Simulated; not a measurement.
# Ta5Sb4, PBE: a self-consistent calculation at fixed positions

Program: an electronic-structure code (development build), plane waves with its own PAW datasets. The cell is strained, with displaced atoms. It was generated, and needn't be a real material.

## Input

Lengths are in Å, energies in eV and positions fractional. Keys for the starting density, mixing and convergence are left out.

```yaml
crystal:
  lattice:
    - [-0.021513, -0.054765, 3.509863]
    - [5.025787, -5.044031, 1.80297]
    - [5.166762, 5.163493, -1.86513]
  atoms:
    - { symbol: Ta, position: [0.037298, 0.999841, 0.987472] }
    - { symbol: Ta, position: [0.275482, 0.050818, 0.673863] }
    - { symbol: Ta, position: [0.376427, 0.323748, 0.040544] }
    - { symbol: Ta, position: [0.638042, 0.971588, 0.318498] }
    - { symbol: Ta, position: [0.618122, 0.681548, 0.929754] }
    - { symbol: Sb, position: [0.129548, 0.240842, 0.349434] }
    - { symbol: Sb, position: [0.30659, 0.664186, 0.215416] }
    - { symbol: Sb, position: [0.985024, 0.78446, 0.648452] }
    - { symbol: Sb, position: [0.733115, 0.359334, 0.765829] }
kpoints:
  mp_grid: { grid: [6, 3, 3], shift: [0.5, 0.0, 0.0] }
magnetization:
  spin_polarized: false
scf:
  occupations: { method: fermi_dirac }
  lower_state_search: "off"
hamiltonian:
  pseudopotentials: { kind: paw }
  xc: pbe
basis:
  ecutwfc: 420
```

## Result

- Free energy: -75596.8788 eV per cell, -8399.6532 eV per atom (its zero depends on the PAW datasets)
- Energy extrapolated to zero smearing: -75596.8164 eV per cell
- Valence electrons: 125
- k-points at the start of the run: 27
- Spin: not polarised

Electrons near each atom are the smooth valence density's integral over a sphere (radii in Å: Ta 1.40, Sb 1.40). The spheres may overlap, only waves up to 11 Å⁻¹ are summed, and the values aren't ionic charges.

| Atom | Electrons |
|---|---|
| Ta 1 | 11.37 |
| Ta 2 | 11.53 |
| Ta 3 | 11.36 |
| Ta 4 | 11.51 |
| Ta 5 | 11.48 |
| Sb 6 | 13.56 |
| Sb 7 | 13.44 |
| Sb 8 | 13.64 |
| Sb 9 | 13.52 |

Long-wave Fourier components of the smooth valence density, as its integral over the cell times exp(-iG·r), in electrons:

| h k l | d, Å | Re | Im |
|---|---|---|---|
| 0 0 1 | 7.275 | 11.1 | 2.81 |
| 0 1 0 | 7.108 | 11.8 | -0.52 |
| 0 1 1 | 5.095 | -12.3 | 1.19 |
| 0 1 -1 | 5.074 | -9.07 | 2.04 |
| 0 0 2 | 3.638 | -15.3 | 0.77 |
| 0 2 0 | 3.554 | -14.1 | 2.45 |
| 1 1 -1 | 3.348 | 4.21 | -9.46 |
| 1 0 -1 | 3.329 | 5.66 | -6.17 |
| 1 1 0 | 3.305 | 5.55 | -4.64 |
| 1 0 0 | 3.284 | 2.30 | -9.07 |
| 0 1 2 | 3.244 | 15.1 | -1.28 |
| 0 1 -2 | 3.233 | -8.31 | -0.46 |
| 0 2 1 | 3.199 | -8.80 | 0.86 |
| 0 2 -1 | 3.188 | 14.3 | -2.93 |

This state isn't known to be the ground state.
